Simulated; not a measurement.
# Rh3Zr3P3, r2SCAN: a self-consistent calculation at fixed positions

Program: an electronic-structure code (development build), plane waves with its own PAW datasets. The cell is a known structure type with other elements put in, then strained and with its atoms displaced. It was generated, and needn't be a real material.

## Input

Lengths are in Å, energies in eV and positions fractional. Keys for the starting density, mixing and convergence are left out.

```yaml
crystal:
  lattice:
    - [3.312115, 5.784804, 0.018415]
    - [-3.46766, 5.874607, 0.049153]
    - [-0.016886, 0.02143, 3.691411]
  atoms:
    - { symbol: Rh, position: [0.250089, 0.757109, 0.010838] }
    - { symbol: Rh, position: [0.7409, 0.011096, 0.007242] }
    - { symbol: Rh, position: [0.001429, 0.23936, 0.006089] }
    - { symbol: Zr, position: [0.580682, 0.441755, 0.483544] }
    - { symbol: Zr, position: [0.421274, 0.001874, 0.508674] }
    - { symbol: Zr, position: [0.993973, 0.592736, 0.531616] }
    - { symbol: P, position: [0.003503, 0.993632, 0.496752] }
    - { symbol: P, position: [0.334482, 0.334052, 0.96545] }
    - { symbol: P, position: [0.664782, 0.656677, 0.025495] }
kpoints:
  mp_grid: { grid: [3, 3, 5], shift: [0.0, 0.0, 0.0] }
magnetization:
  spin_polarized: false
scf:
  occupations: { method: tetrahedron }
  lower_state_search: "off"
hamiltonian:
  pseudopotentials: { kind: paw }
  xc: r2scan
basis:
  ecutwfc: 500
```

## Result

- Free energy: -34119.1454 eV per cell, -3791.0162 eV per atom (its zero depends on the PAW datasets)
- Valence electrons: 102
- k-points at the start of the run: 23
- Spin: not polarised

Electrons near each atom are the smooth valence density's integral over a sphere (radii in Å: Rh 1.40, Zr 1.40, P 1.39). The spheres may overlap, only waves up to 11 Å⁻¹ are summed, and the values aren't ionic charges.

| Atom | Electrons |
|---|---|
| Rh 1 | 16.50 |
| Rh 2 | 16.44 |
| Rh 3 | 16.42 |
| Zr 4 | 10.10 |
| Zr 5 | 10.01 |
| Zr 6 | 10.02 |
| P 7 | 4.99 |
| P 8 | 4.87 |
| P 9 | 5.00 |

Long-wave Fourier components of the smooth valence density, as the integral over the cell of the density times exp(-iG·r), in electrons:

| h k l | d, Å | Re | Im |
|---|---|---|---|
| 0 1 0 | 5.928 | 8.89 | 0.77 |
| 1 1 0 | 5.828 | 8.99 | -1.55 |
| 1 0 0 | 5.793 | 6.70 | 0.23 |
| 0 0 1 | 3.691 | 18.1 | -0.72 |
| 1 2 0 | 3.410 | -12.7 | 11.9 |
| 1 -1 0 | 3.389 | -12.7 | 10.4 |
| 2 1 0 | 3.333 | -12.5 | -11.0 |
| 0 1 1 | 3.153 | 13.1 | -2.72 |
| 1 1 1 | 3.135 | 11.5 | -2.93 |
| 1 0 -1 | 3.116 | 10.5 | -1.35 |
| 0 1 -1 | 3.114 | 12.9 | -1.23 |
| 1 0 1 | 3.110 | 12.1 | 0.69 |
| 1 1 -1 | 3.102 | 13.8 | 2.88 |
| 0 2 0 | 2.964 | 1.93 | -3.53 |

This state isn't known to be the ground state.
